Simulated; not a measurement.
# Na2O4, r2SCAN: a self-consistent calculation at fixed positions

Program: an electronic-structure code (development build), plane waves with its own PAW datasets. The cell is a slab in vacuum. It was generated, and needn't be a real material.

## Input

Lengths are in Å, energies in eV and positions fractional. Keys for the starting density, mixing and convergence are left out.

```yaml
crystal:
  lattice:
    - [5.785765, 0.0, 0.0]
    - [0.119566, -4.263399, 0.0]
    - [0.0, 0.0, 18.75324757]
  atoms:
    - { symbol: Na, position: [0.997705, 0.99605, 0.45552186] }
    - { symbol: Na, position: [0.507747, 0.483927, 0.54674517] }
    - { symbol: O, position: [0.424681, 0.111008, 0.4557424] }
    - { symbol: O, position: [0.575016, 0.877612, 0.45325483] }
    - { symbol: O, position: [0.069021, 0.614246, 0.54581132] }
    - { symbol: O, position: [0.923153, 0.366224, 0.54280045] }
kpoints:
  mp_grid: { grid: [3, 4, 1], shift: [0.5, 0.0, 0.0] }
magnetization:
  spin_polarized: false
scf:
  occupations: { method: fermi_dirac, width: 0.093 }
  lower_state_search: "off"
hamiltonian:
  pseudopotentials: { kind: paw }
  xc: r2scan
efield:
  axis: 3
  dipole_correction: true
basis:
  ecutwfc: 500
```

## Result

- Free energy: -5244.0850 eV per cell, -874.0142 eV per atom (its zero depends on the PAW datasets)
- Energy extrapolated to zero smearing: -5243.9150 eV per cell
- Valence electrons: 42
- k-points at the start of the run: 7
- Spin: not polarised

Electrons near each atom are the smooth valence density's integral over a sphere (radii in Å: Na 1.40, O 0.95). The spheres may overlap, only waves up to 11 Å⁻¹ are summed, and the values aren't ionic charges.

| Atom | Electrons |
|---|---|
| Na 1 | 8.24 |
| Na 2 | 8.20 |
| O 3 | 5.81 |
| O 4 | 5.81 |
| O 5 | 5.68 |
| O 6 | 5.69 |

Long-wave Fourier components of the smooth valence density, as the integral over the cell of the density times exp(-iG·r), in electrons:

| h k l | d, Å | Re | Im |
|---|---|---|---|
| 0 0 1 | 18.753 | -40.0 | 0.04 |
| 0 0 2 | 9.377 | 34.2 | -0.07 |
| 0 0 3 | 6.251 | -25.7 | 0.08 |
| 1 0 0 | 5.784 | 0.15 | 0.74 |
| 1 0 1 | 5.527 | -0.25 | 0.58 |
| 1 0 -1 | 5.527 | -0.12 | -2.00 |
| 1 0 2 | 4.922 | 0.44 | -1.67 |
| 1 0 -2 | 4.922 | 0.17 | 2.90 |
| 0 0 4 | 4.688 | 15.6 | -0.07 |
| 0 1 0 | 4.263 | 0.33 | -0.75 |
| 1 0 3 | 4.245 | -0.69 | 2.32 |
| 1 0 -3 | 4.245 | -0.25 | -3.25 |
| 0 1 1 | 4.157 | 0.12 | -7.53 |
| 0 1 -1 | 4.157 | -0.78 | 9.03 |

This state isn't known to be the ground state.
